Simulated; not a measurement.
# NSiO3, Hartree-Fock: a self-consistent calculation at fixed positions

Program: an electronic-structure code (development build), plane waves with its own PAW datasets. The cell is a known structure type with other elements put in, at an estimated volume. It was generated, and needn't be a real material.

## Input

Lengths are in Å, energies in eV and positions fractional. Keys for the starting density, mixing and convergence are left out.

```yaml
crystal:
  lattice:
    - [3.53035, 0.0, 0.0]
    - [0.0, 3.53035, 0.0]
    - [0.0, 0.0, 3.53035]
  atoms:
    - { symbol: "N", position: [0.5, 0.5, 0.5] }
    - { symbol: Si, position: [0.0, 0.0, 0.0] }
    - { symbol: O, position: [0.0, 0.5, 0.5] }
    - { symbol: O, position: [0.5, 0.0, 0.5] }
    - { symbol: O, position: [0.5, 0.5, 0.0] }
kpoints:
  mp_grid: { grid: [3, 3, 3], shift: [0, 0, 0] }
magnetization:
  spin_polarized: false
scf:
  occupations: { method: fermi_dirac }
hamiltonian:
  pseudopotentials: { kind: paw }
  xc: hf
basis:
  ecutwfc: 420
```

## Result

The hybrid ran on the mesh above. Its free energy and density were then corrected to a 5×5×5 mesh, by adding the change that a PBE run showed between the two meshes.

- Free energy: -2657.4896 eV per cell, -531.4979 eV per atom (its zero depends on the PAW datasets)
- Valence electrons: 27
- k-points at the start of the run: 4
- Spin: not polarised

Electrons near each atom are the smooth valence density's integral over a sphere (radii in Å: N 1.02, Si 1.40, O 0.95). The spheres may overlap, only waves up to 11 Å⁻¹ are summed, and the values aren't ionic charges.

| Atom | Electrons |
|---|---|
| N 1 | 4.55 |
| Si 2 | 2.25 |
| O 3 | 5.61 |
| O 4 | 5.61 |
| O 5 | 5.61 |

Long-wave Fourier components of the smooth valence density, as its integral over the cell times exp(-iG·r), in electrons:

| h k l | d, Å | Re | Im |
|---|---|---|---|
| 0 0 1 | 3.530 | -7.05 | 0.00 |
| 0 1 0 | 3.530 | -7.05 | 0.00 |
| 1 0 0 | 3.530 | -7.05 | 0.00 |
| 0 1 1 | 2.496 | -1.09 | 0.00 |
| 0 1 -1 | 2.496 | -1.09 | 0.00 |
| 1 0 1 | 2.496 | -1.09 | 0.00 |
| 1 0 -1 | 2.496 | -1.09 | 0.00 |
| 1 1 0 | 2.496 | -1.09 | 0.00 |
| 1 -1 0 | 2.496 | -1.09 | 0.00 |
| 1 1 1 | 2.038 | 7.29 | 0.00 |
| 1 1 -1 | 2.038 | 7.29 | 0.00 |
| 1 -1 1 | 2.038 | 7.29 | 0.00 |
| 1 -1 -1 | 2.038 | 7.29 | 0.00 |
| 0 0 2 | 1.765 | 8.66 | 0.00 |

A later search on this cell and these settings reached a lower state, so the state above isn't the ground state.
